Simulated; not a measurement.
# Ag2Sc2O4, r2SCAN: a self-consistent calculation at fixed positions

Program: an electronic-structure code (development build), plane waves with its own PAW datasets. The cell is strained, with displaced atoms. It was generated, and needn't be a real material.

## Input

Lengths are in Å, energies in eV and positions fractional. Keys for the starting density, mixing and convergence are left out.

```yaml
crystal:
  lattice:
    - [1.66564, 2.956775, -0.033037]
    - [-1.637398, 2.94047, 0.040597]
    - [-0.282107, 0.016723, 12.537371]
  atoms:
    - { symbol: Ag, position: [0.353958, 0.385793, 0.257512] }
    - { symbol: Ag, position: [0.655548, 0.666656, 0.758929] }
    - { symbol: Sc, position: [0.945598, 0.991995, 0.986943] }
    - { symbol: Sc, position: [0.916856, 0.040023, 0.508261] }
    - { symbol: O, position: [0.354061, 0.344502, 0.092322] }
    - { symbol: O, position: [0.62278, 0.701202, 0.57848] }
    - { symbol: O, position: [0.388314, 0.333406, 0.429203] }
    - { symbol: O, position: [0.626853, 0.701855, 0.908759] }
kpoints:
  mp_grid: { grid: [6, 6, 2], shift: [0.5, 0.5, 0.0] }
magnetization:
  spin_polarized: false
scf:
  occupations: { method: fermi_dirac, width: 0.0654 }
  lower_state_search: "off"
hamiltonian:
  pseudopotentials: { kind: paw }
  xc: r2scan
basis:
  ecutwfc: 500
```

## Result

- Free energy: -21770.9026 eV per cell, -2721.3628 eV per atom (its zero depends on the PAW datasets)
- Energy extrapolated to zero smearing: -21770.9026 eV per cell
- Valence electrons: 84
- k-points at the start of the run: 36
- Spin: not polarised

Electrons near each atom are the smooth valence density's integral over a sphere (radii in Å: Ag 1.40, Sc 1.40, O 0.95). The spheres may overlap, only waves up to 11 Å⁻¹ are summed, and the values aren't ionic charges.

| Atom | Electrons |
|---|---|
| Ag 1 | 18.00 |
| Ag 2 | 18.23 |
| Sc 3 | 9.61 |
| Sc 4 | 10.26 |
| O 5 | 5.64 |
| O 6 | 5.72 |
| O 7 | 5.78 |
| O 8 | 5.80 |

Long-wave Fourier components of the smooth valence density, as the integral over the cell of the density times exp(-iG·r), in electrons:

| h k l | d, Å | Re | Im |
|---|---|---|---|
| 0 0 1 | 12.528 | -0.54 | 1.57 |
| 0 0 2 | 6.264 | -4.20 | 3.62 |
| 0 0 3 | 4.176 | -3.99 | 3.27 |
| 0 0 4 | 3.132 | 29.1 | -4.33 |
| 1 1 0 | 2.949 | -1.01 | 5.95 |
| 1 0 0 | 2.892 | -15.8 | 5.40 |
| 1 1 1 | 2.872 | 29.9 | -5.53 |
| 1 1 -1 | 2.868 | -32.0 | 4.04 |
| 0 1 0 | 2.868 | -10.8 | 2.30 |
| 1 0 -1 | 2.842 | 27.6 | -1.48 |
| 0 1 1 | 2.821 | -25.8 | 7.76 |
| 1 0 1 | 2.795 | -24.4 | 0.72 |
| 0 1 -1 | 2.772 | 25.9 | -1.77 |
| 1 1 2 | 2.671 | 14.0 | 3.12 |

This state isn't known to be the ground state.
